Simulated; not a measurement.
# Ru2F6, r2SCAN: a self-consistent calculation at fixed positions

Program: an electronic-structure code (development build), plane waves with its own PAW datasets. The cell is disordered. It was generated, and needn't be a real material.

## Input

Lengths are in Å, energies in eV and positions fractional. Keys for the starting density, mixing and convergence are left out.

```yaml
crystal:
  lattice:
    - [5.844077, -0.694345, -0.993717]
    - [0.06432, 4.139965, 0.421302]
    - [0.120612, -0.728415, 4.549561]
  atoms:
    - { symbol: Ru, position: [0.641278, 0.362526, 0.954224] }
    - { symbol: Ru, position: [0.124057, 0.093716, 0.020474] }
    - { symbol: F, position: [0.179023, 0.403679, 0.544329] }
    - { symbol: F, position: [0.384475, 0.774735, 0.734113] }
    - { symbol: F, position: [0.47749, 0.70386, 0.353907] }
    - { symbol: F, position: [0.765645, 0.801102, 0.60912] }
    - { symbol: F, position: [0.96633, 0.657856, 0.345735] }
    - { symbol: F, position: [0.841692, 0.219873, 0.463807] }
kpoints:
  mp_grid: { grid: [3, 5, 4], shift: [0.0, 0.5, 0.5] }
magnetization:
  spin_polarized: false
scf:
  occupations: { method: fermi_dirac }
  lower_state_search: "off"
hamiltonian:
  pseudopotentials: { kind: paw }
  xc: r2scan
basis:
  ecutwfc: 500
```

## Result

- Free energy: -16616.1926 eV per cell, -2077.0241 eV per atom (its zero depends on the PAW datasets)
- Energy extrapolated to zero smearing: -16615.9404 eV per cell
- Valence electrons: 74
- k-points at the start of the run: 30
- Spin: not polarised

Electrons near each atom are the smooth valence density's integral over a sphere (radii in Å: Ru 1.40, F 0.96). The spheres may overlap, only waves up to 11 Å⁻¹ are summed, and the values aren't ionic charges.

| Atom | Electrons |
|---|---|
| Ru 1 | 14.12 |
| Ru 2 | 14.13 |
| F 3 | 6.53 |
| F 4 | 6.53 |
| F 5 | 6.52 |
| F 6 | 6.51 |
| F 7 | 6.53 |
| F 8 | 6.53 |

Long-wave Fourier components of the smooth valence density, as its integral over the cell times exp(-iG·r), in electrons:

| h k l | d, Å | Re | Im |
|---|---|---|---|
| 1 0 0 | 5.878 | 3.11 | 3.16 |
| 0 0 1 | 4.564 | -0.95 | 2.23 |
| 0 1 0 | 4.122 | -3.95 | -2.08 |
| 1 0 -1 | 3.852 | -3.91 | 3.66 |
| 1 -1 0 | 3.594 | 5.34 | 2.50 |
| 1 0 1 | 3.400 | -4.31 | -10.2 |
| 1 1 0 | 3.192 | 8.60 | -13.0 |
| 0 1 -1 | 3.175 | 6.22 | -16.2 |
| 0 1 1 | 2.955 | 6.70 | -12.6 |
| 2 0 0 | 2.939 | -1.91 | -7.57 |
| 1 -1 -1 | 2.845 | 9.43 | -19.9 |
| 1 -1 1 | 2.802 | 4.83 | -20.4 |
| 1 1 -1 | 2.785 | 13.9 | -10.8 |
| 2 0 -1 | 2.629 | 1.15 | -9.05 |

This state isn't known to be the ground state.
